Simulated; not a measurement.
# Sr6Ga2N6, PBE: a self-consistent calculation at fixed positions

Program: an electronic-structure code (development build), plane waves with its own PAW datasets. The cell is a slab in vacuum. It was generated, and needn't be a real material.

## Input

Lengths are in Å, energies in eV and positions fractional. Keys for the starting density, mixing and convergence are left out.

```yaml
crystal:
  lattice:
    - [9.42989, 0.0, 0.0]
    - [-3.086453, 6.907771, 0.0]
    - [0.0, 0.0, 16.057984]
  atoms:
    - { symbol: Sr, position: [0.019686, 0.237402, 0.175276] }
    - { symbol: Sr, position: [0.25626, 0.031426, 0.063038] }
    - { symbol: Sr, position: [0.892726, 0.618195, 0.125442] }
    - { symbol: Sr, position: [0.4891, 0.509872, 0.159177] }
    - { symbol: Sr, position: [0.622807, 0.914922, 0.003062] }
    - { symbol: Sr, position: [0.584656, 0.114276, 0.208371] }
    - { symbol: Ga, position: [0.643709, 0.324273, 0.000163] }
    - { symbol: Ga, position: [0.239687, 0.590295, 0.059615] }
    - { symbol: "N", position: [0.087708, 0.930721, 0.197446] }
    - { symbol: "N", position: [0.720248, 0.500864, 0.251093] }
    - { symbol: "N", position: [0.667398, 0.597011, 0.03326] }
    - { symbol: "N", position: [0.407881, 0.842893, 0.128143] }
    - { symbol: "N", position: [0.775284, 0.240869, 0.070545] }
    - { symbol: "N", position: [0.235004, 0.335794, 0.050822] }
kpoints:
  mp_grid: { grid: [2, 3, 1], shift: [0.0, 0.0, 0.0] }
magnetization:
  spin_polarized: false
scf:
  occupations: { method: fermi_dirac }
  lower_state_search: "off"
hamiltonian:
  pseudopotentials: { kind: paw }
  xc: pbe
basis:
  ecutwfc: 420
```

## Result

- Free energy: -31130.7238 eV per cell, -2223.6231 eV per atom (its zero depends on the PAW datasets)
- Energy extrapolated to zero smearing: -31130.4774 eV per cell
- Valence electrons: 116
- k-points at the start of the run: 4
- Spin: not polarised

Electrons near each atom are the smooth valence density's integral over a sphere (radii in Å: Sr 1.40, Ga 1.40, N 1.02). The spheres may overlap, only waves up to 11 Å⁻¹ are summed, and the values aren't ionic charges.

| Atom | Electrons |
|---|---|
| Sr 1 | 8.02 |
| Sr 2 | 8.13 |
| Sr 3 | 8.13 |
| Sr 4 | 8.09 |
| Sr 5 | 8.06 |
| Sr 6 | 8.06 |
| Ga 7 | 12.16 |
| Ga 8 | 12.13 |
| N 9 | 4.41 |
| N 10 | 4.40 |
| N 11 | 4.61 |
| N 12 | 4.58 |
| N 13 | 4.63 |
| N 14 | 4.64 |

Long-wave Fourier components of the smooth valence density, as the integral over the cell of the density times exp(-iG·r), in electrons:

| h k l | d, Å | Re | Im |
|---|---|---|---|
| 0 0 1 | 16.058 | 81.2 | -59.5 |
| 1 0 0 | 8.610 | -16.1 | 6.88 |
| 0 0 2 | 8.029 | 22.3 | -59.3 |
| 1 0 1 | 7.588 | -13.0 | 3.37 |
| 1 0 -1 | 7.588 | -14.8 | -0.21 |
| 1 -1 0 | 6.946 | -9.54 | -7.58 |
| 0 1 0 | 6.908 | -12.0 | -9.19 |
| 1 -1 1 | 6.375 | -14.1 | 0.55 |
| 1 -1 -1 | 6.375 | -3.48 | -3.50 |
| 0 1 1 | 6.346 | -13.5 | -0.05 |
| 0 1 -1 | 6.346 | -6.13 | -10.4 |
| 1 0 2 | 5.872 | -20.9 | -1.88 |
| 1 0 -2 | 5.872 | -2.25 | -1.41 |
| 0 0 3 | 5.353 | 1.53 | -24.7 |

This state isn't known to be the ground state.
